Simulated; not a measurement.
# Au2Tl2Cl8, PBE with spin-orbit coupling: a self-consistent calculation at fixed positions

Program: an electronic-structure code (development build), plane waves with its own PAW datasets. The cell is strained, with displaced atoms. It was generated, and needn't be a real material.

## Input

Lengths are in Å, energies in eV and positions fractional. Keys for the starting density, mixing and convergence are left out.

```yaml
crystal:
  lattice:
    - [0.035095, 5.685925, -0.007872]
    - [6.0213, -2.805915, -0.075818]
    - [2.114126, 0.025009, -9.442135]
  atoms:
    - { symbol: Au, position: [0.011755, 0.496938, 0.527699] }
    - { symbol: Au, position: [0.515071, 0.518174, 0.01009] }
    - { symbol: Tl, position: [0.229841, 0.998308, 0.71886] }
    - { symbol: Tl, position: [0.777149, 0.99137, 0.241826] }
    - { symbol: Cl, position: [0.744636, 0.058966, 0.586206] }
    - { symbol: Cl, position: [0.649708, 0.893388, 0.911301] }
    - { symbol: Cl, position: [0.22636, 0.925269, 0.45949] }
    - { symbol: Cl, position: [0.335134, 0.126914, 0.056748] }
    - { symbol: Cl, position: [0.68919, 0.523265, 0.651006] }
    - { symbol: Cl, position: [0.137225, 0.44819, 0.870363] }
    - { symbol: Cl, position: [0.2703, 0.44501, 0.340791] }
    - { symbol: Cl, position: [0.822088, 0.504751, 0.140601] }
kpoints:
  mp_grid: { grid: [4, 3, 2], shift: [0.5, 0.5, 0.5] }
magnetization:
  noncollinear: true
  spin_orbit: true
scf:
  occupations: { method: fermi_dirac }
hamiltonian:
  pseudopotentials: { kind: paw_fr }
  xc: pbe
basis:
  ecutwfc: 420
```

## Result

- Free energy: -57974.5532 eV per cell, -4831.2128 eV per atom (its zero depends on the PAW datasets)
- Energy extrapolated to zero smearing: -57974.5086 eV per cell
- Valence electrons: 120
- k-points at the start of the run: 12
- Spin: spinor wavefunctions, with every site's spin moment under 0.01 μB

Electrons near each atom are the smooth valence density's integral over a sphere (radii in Å: Au 1.40, Tl 1.40, Cl 1.28). The spheres may overlap, only waves up to 11 Å⁻¹ are summed, and the values aren't ionic charges.

| Atom | Electrons |
|---|---|
| Au 1 | 17.67 |
| Au 2 | 18.02 |
| Tl 3 | 11.16 |
| Tl 4 | 11.09 |
| Cl 5 | 6.10 |
| Cl 6 | 6.24 |
| Cl 7 | 6.15 |
| Cl 8 | 6.21 |
| Cl 9 | 6.21 |
| Cl 10 | 6.13 |
| Cl 11 | 6.12 |
| Cl 12 | 6.30 |

Long-wave Fourier components of the smooth valence density, as its integral over the cell times exp(-iG·r), in electrons:

| h k l | d, Å | Re | Im |
|---|---|---|---|
| 0 0 1 | 9.413 | -0.40 | 4.19 |
| 0 1 0 | 5.875 | -14.7 | -0.63 |
| 0 1 1 | 5.600 | -6.50 | 0.96 |
| 1 0 0 | 5.141 | 0.88 | 0.41 |
| 1 -1 0 | 5.095 | 2.20 | 1.81 |
| 1 0 1 | 4.722 | -21.0 | 6.88 |
| 0 0 2 | 4.707 | 19.0 | -12.6 |
| 1 -1 -1 | 4.677 | 18.5 | 7.30 |
| 0 1 -1 | 4.535 | -2.59 | -0.76 |
| 1 0 -1 | 4.327 | -38.7 | 2.91 |
| 1 -1 1 | 4.308 | 38.3 | -3.10 |
| 0 1 2 | 4.175 | -33.7 | 3.28 |
| 1 0 2 | 3.666 | 7.83 | -4.98 |
| 1 -1 -2 | 3.640 | 13.9 | -4.26 |

This state isn't known to be the ground state.
